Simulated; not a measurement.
# HfC2O2, r2SCAN: a self-consistent calculation at fixed positions

Program: an electronic-structure code (development build), plane waves with its own PAW datasets. The system is an isolated atom, molecule or cluster in a periodic box.

## Input

Lengths are in Å, energies in eV and positions fractional. Keys for the starting density, mixing and convergence are left out.

```yaml
crystal:
  lattice:
    - [14.089351, 0.0, 0.0]
    - [0.0, 9.450906, 0.0]
    - [0.0, 0.0, 10.561349]
  atoms:
    - { symbol: Hf, position: [0.496125534, 0.523135328, 0.604109802] }
    - { symbol: C, position: [0.35461023, 0.471482455, 0.457269157] }
    - { symbol: O, position: [0.296758498, 0.442405722, 0.395890198] }
    - { symbol: C, position: [0.63623588, 0.550828826, 0.494605955] }
    - { symbol: O, position: [0.703241502, 0.557594278, 0.446138875] }
kpoints:
  mp_grid: { grid: [1, 1, 1], shift: [0.0, 0.0, 0.0] }
magnetization:
  spin_polarized: false
scf:
  occupations: { method: cold, width: 0.0718 }
  lower_state_search: "off"
hamiltonian:
  pseudopotentials: { kind: paw }
  xc: r2scan
basis:
  ecutwfc: 500
```

## Result

- Free energy: -17363.9447 eV per cell, -3472.7889 eV per atom (its zero depends on the PAW datasets)
- Energy extrapolated to zero smearing: -17363.9447 eV per cell
- Valence electrons: 46
- k-points at the start of the run: 1
- Spin: not polarised

Electrons near each atom are the smooth valence density's integral over a sphere (radii in Å: Hf 1.40, C 1.06, O 0.95). The spheres may overlap, only waves up to 11 Å⁻¹ are summed, and the values aren't ionic charges.

| Atom | Electrons |
|---|---|
| Hf 1 | 23.68 |
| C 2 | 5.11 |
| O 3 | 6.13 |
| C 4 | 5.20 |
| O 5 | 6.14 |

Long-wave Fourier components of the smooth valence density, as its integral over the cell times exp(-iG·r), in electrons:

| h k l | d, Å | Re | Im |
|---|---|---|---|
| 1 0 0 | 14.089 | -33.7 | -0.69 |
| 0 0 1 | 10.561 | -37.3 | 8.48 |
| 0 1 0 | 9.451 | -42.4 | 4.07 |
| 1 0 1 | 8.451 | 24.9 | -12.9 |
| 1 0 -1 | 8.451 | 28.6 | 12.2 |
| 1 1 0 | 7.849 | 26.2 | -3.11 |
| 1 -1 0 | 7.849 | 36.5 | 4.57 |
| 2 0 0 | 7.045 | 13.0 | 1.01 |
| 0 1 1 | 7.043 | 31.7 | -11.6 |
| 0 1 -1 | 7.043 | 37.2 | 4.56 |
| 1 1 1 | 6.300 | -16.5 | 17.2 |
| 1 1 -1 | 6.300 | -24.4 | -10.5 |
| 1 -1 1 | 6.300 | -30.0 | 6.94 |
| 1 -1 -1 | 6.300 | -28.9 | -12.6 |

This state isn't known to be the ground state.
